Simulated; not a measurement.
# Bi8I8S8, r2SCAN: a self-consistent calculation at fixed positions

Program: an electronic-structure code (development build), plane waves with its own PAW datasets. The cell is a crystal's, with a point defect. It was generated, and needn't be a real material.

## Input

Lengths are in Å, energies in eV and positions fractional. Keys for the starting density, mixing and convergence are left out.

```yaml
crystal:
  lattice:
    - [8.494893, -0.145491, 0.116252]
    - [-0.141213, 8.320803, 0.174605]
    - [0.141347, 0.218727, 10.800642]
  atoms:
    - { symbol: Bi, position: [0.874775, 0.12912, 0.392127] }
    - { symbol: Bi, position: [0.891745, 0.662293, 0.364508] }
    - { symbol: Bi, position: [0.625379, 0.372391, 0.879441] }
    - { symbol: Bi, position: [0.646908, 0.889333, 0.862587] }
    - { symbol: Bi, position: [0.391701, 0.111385, 0.131229] }
    - { symbol: I, position: [0.378678, 0.609984, 0.12756] }
    - { symbol: Bi, position: [0.126274, 0.386343, 0.629509] }
    - { symbol: Bi, position: [0.129295, 0.871592, 0.624502] }
    - { symbol: I, position: [0.015458, 0.389514, 0.164384] }
    - { symbol: I, position: [0.021868, 0.89257, 0.196181] }
    - { symbol: I, position: [0.494721, 0.119814, 0.669994] }
    - { symbol: I, position: [0.487975, 0.64472, 0.671628] }
    - { symbol: I, position: [0.517701, 0.386341, 0.335931] }
    - { symbol: I, position: [0.522175, 0.887227, 0.321258] }
    - { symbol: I, position: [0.995646, 0.139311, 0.826736] }
    - { symbol: Bi, position: [0.980063, 0.624496, 0.82956] }
    - { symbol: S, position: [0.171116, 0.113475, 0.434596] }
    - { symbol: S, position: [0.172908, 0.652457, 0.445665] }
    - { symbol: S, position: [0.336891, 0.373074, 0.930983] }
    - { symbol: S, position: [0.337011, 0.865821, 0.946483] }
    - { symbol: S, position: [0.661133, 0.132661, 0.066801] }
    - { symbol: S, position: [0.681497, 0.645496, 0.058264] }
    - { symbol: S, position: [0.800471, 0.369921, 0.566413] }
    - { symbol: S, position: [0.832383, 0.898892, 0.546443] }
kpoints:
  mp_grid: { grid: [2, 2, 2], shift: [0.5, 0.5, 0.0] }
magnetization:
  spin_polarized: false
scf:
  occupations: { method: methfessel_paxton, width: 0.1964 }
  lower_state_search: "off"
hamiltonian:
  pseudopotentials: { kind: paw }
  xc: r2scan
basis:
  ecutwfc: 500
```

## Result

- Free energy: -166761.7260 eV per cell, -6948.4053 eV per atom (its zero depends on the PAW datasets)
- Energy extrapolated to zero smearing: -166761.7169 eV per cell
- Valence electrons: 304
- k-points at the start of the run: 4
- Spin: not polarised

Electrons near each atom are the smooth valence density's integral over a sphere (radii in Å: Bi 1.40, I 1.40, S 1.32). The spheres may overlap, only waves up to 11 Å⁻¹ are summed, and the values aren't ionic charges.

| Atom | Electrons |
|---|---|
| Bi 1 | 12.70 |
| Bi 2 | 12.65 |
| Bi 3 | 12.63 |
| Bi 4 | 12.53 |
| Bi 5 | 12.69 |
| I 6 | 14.86 |
| Bi 7 | 12.56 |
| Bi 8 | 12.64 |
| I 9 | 15.05 |
| I 10 | 15.14 |
| I 11 | 15.05 |
| I 12 | 15.06 |
| I 13 | 15.00 |
| I 14 | 15.09 |
| I 15 | 15.08 |
| Bi 16 | 12.71 |
| S 17 | 5.21 |
| S 18 | 5.24 |
| S 19 | 5.20 |
| S 20 | 5.08 |
| S 21 | 5.32 |
| S 22 | 5.06 |
| S 23 | 5.10 |
| S 24 | 5.30 |

Long-wave Fourier components of the smooth valence density, as the integral over the cell of the density times exp(-iG·r), in electrons:

| h k l | d, Å | Re | Im |
|---|---|---|---|
| 0 0 1 | 10.790 | -2.85 | -3.68 |
| 1 0 0 | 8.489 | -4.12 | 0.83 |
| 0 1 0 | 8.312 | 4.89 | 2.13 |
| 1 0 1 | 6.764 | -17.6 | -0.98 |
| 0 1 1 | 6.722 | -1.31 | -3.51 |
| 1 0 -1 | 6.583 | -12.5 | -0.04 |
| 0 1 -1 | 6.455 | -12.3 | -3.60 |
| 1 -1 0 | 6.045 | -1.54 | 4.87 |
| 1 1 0 | 5.838 | 4.32 | 4.35 |
| 0 0 2 | 5.395 | -38.4 | -2.40 |
| 1 -1 -1 | 5.298 | 3.92 | 5.08 |
| 1 -1 1 | 5.250 | -5.94 | 1.00 |
| 1 1 1 | 5.242 | -0.10 | -5.97 |
| 1 1 -1 | 5.033 | -9.39 | -1.76 |

This state isn't known to be the ground state.
